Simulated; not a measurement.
# ScO3Cu, HSE06: a self-consistent calculation at fixed positions

Program: an electronic-structure code (development build), plane waves with its own PAW datasets. The cell is a known structure type with other elements put in, at an estimated volume. It was generated, and needn't be a real material.

## Input

Lengths are in Å, energies in eV and positions fractional. Keys for the starting density, mixing and convergence are left out.

```yaml
crystal:
  lattice:
    - [2.714232, 2.717458, 0.0]
    - [2.714232, -2.717458, 0.0]
    - [0.0, 0.0, -3.810063]
  atoms:
    - { symbol: Sc, position: [0.0, 0.0, 0.0], spin: 0.0 }
    - { symbol: O, position: [0.482, 0.038, 0.5], spin: 0.0 }
    - { symbol: O, position: [0.962, 0.518, 0.5], spin: 0.0 }
    - { symbol: O, position: [0.48, 0.52, 0.0], spin: 0.0 }
    - { symbol: Cu, position: [0.469, 0.531, 0.5], spin: 1.0 }
kpoints:
  mp_grid: { grid: [3, 3, 3], shift: [0, 0, 0] }
magnetization:
  spin_polarized: true
scf:
  occupations: { method: fermi_dirac, width: 0.0151 }
hamiltonian:
  pseudopotentials: { kind: paw }
  xc: hse06
basis:
  ecutwfc: 420
```

## Result

The hybrid ran on the mesh above. Its free energy and density were then corrected to a 5×5×5 mesh, by adding the change that a PBE run showed between the two meshes.

- Free energy: -10460.0811 eV per cell, -2092.0162 eV per atom (its zero depends on the PAW datasets)
- Valence electrons: 48
- k-points at the start of the run: 8
- Spin: collinear
- Total spin moment of the cell: about -0.1 μB

Electrons near each atom are the smooth valence density's integral over a sphere (radii in Å: Sc 1.40, O 0.95, Cu 1.40). The spheres may overlap, only waves up to 11 Å⁻¹ are summed, and the values aren't ionic charges. The spin moments are the program's own, from other spheres that don't overlap.

| Atom | Electrons | Spin moment, μB |
|---|---|---|
| Sc 1 | 8.83 | 0.00 |
| O 2 | 5.63 | -0.02 |
| O 3 | 5.63 | -0.02 |
| O 4 | 5.64 | 0.01 |
| Cu 5 | 19.90 | -0.04 |

Long-wave Fourier components of the smooth valence density, as its integral over the cell times exp(-iG·r), in electrons:

| h k l | d, Å | Re | Im |
|---|---|---|---|
| 0 1 0 | 3.841 | -13.4 | 3.09 |
| 1 0 0 | 3.841 | -13.4 | -3.09 |
| 0 0 1 | 3.810 | -13.6 | 0.00 |
| 1 -1 0 | 2.717 | 14.4 | 3.35 |
| 1 1 0 | 2.714 | 15.1 | 0.00 |
| 0 1 1 | 2.705 | 14.9 | -1.60 |
| 0 1 -1 | 2.705 | 14.9 | -1.60 |
| 1 0 1 | 2.705 | 14.9 | 1.60 |
| 1 0 -1 | 2.705 | 14.9 | 1.60 |
| 1 -1 1 | 2.212 | 2.97 | -1.45 |
| 1 -1 -1 | 2.212 | 2.97 | -1.45 |
| 1 1 1 | 2.211 | 2.53 | 0.00 |
| 1 1 -1 | 2.211 | 2.53 | 0.00 |
| 0 2 0 | 1.920 | 21.9 | -6.81 |

This state isn't known to be the ground state.
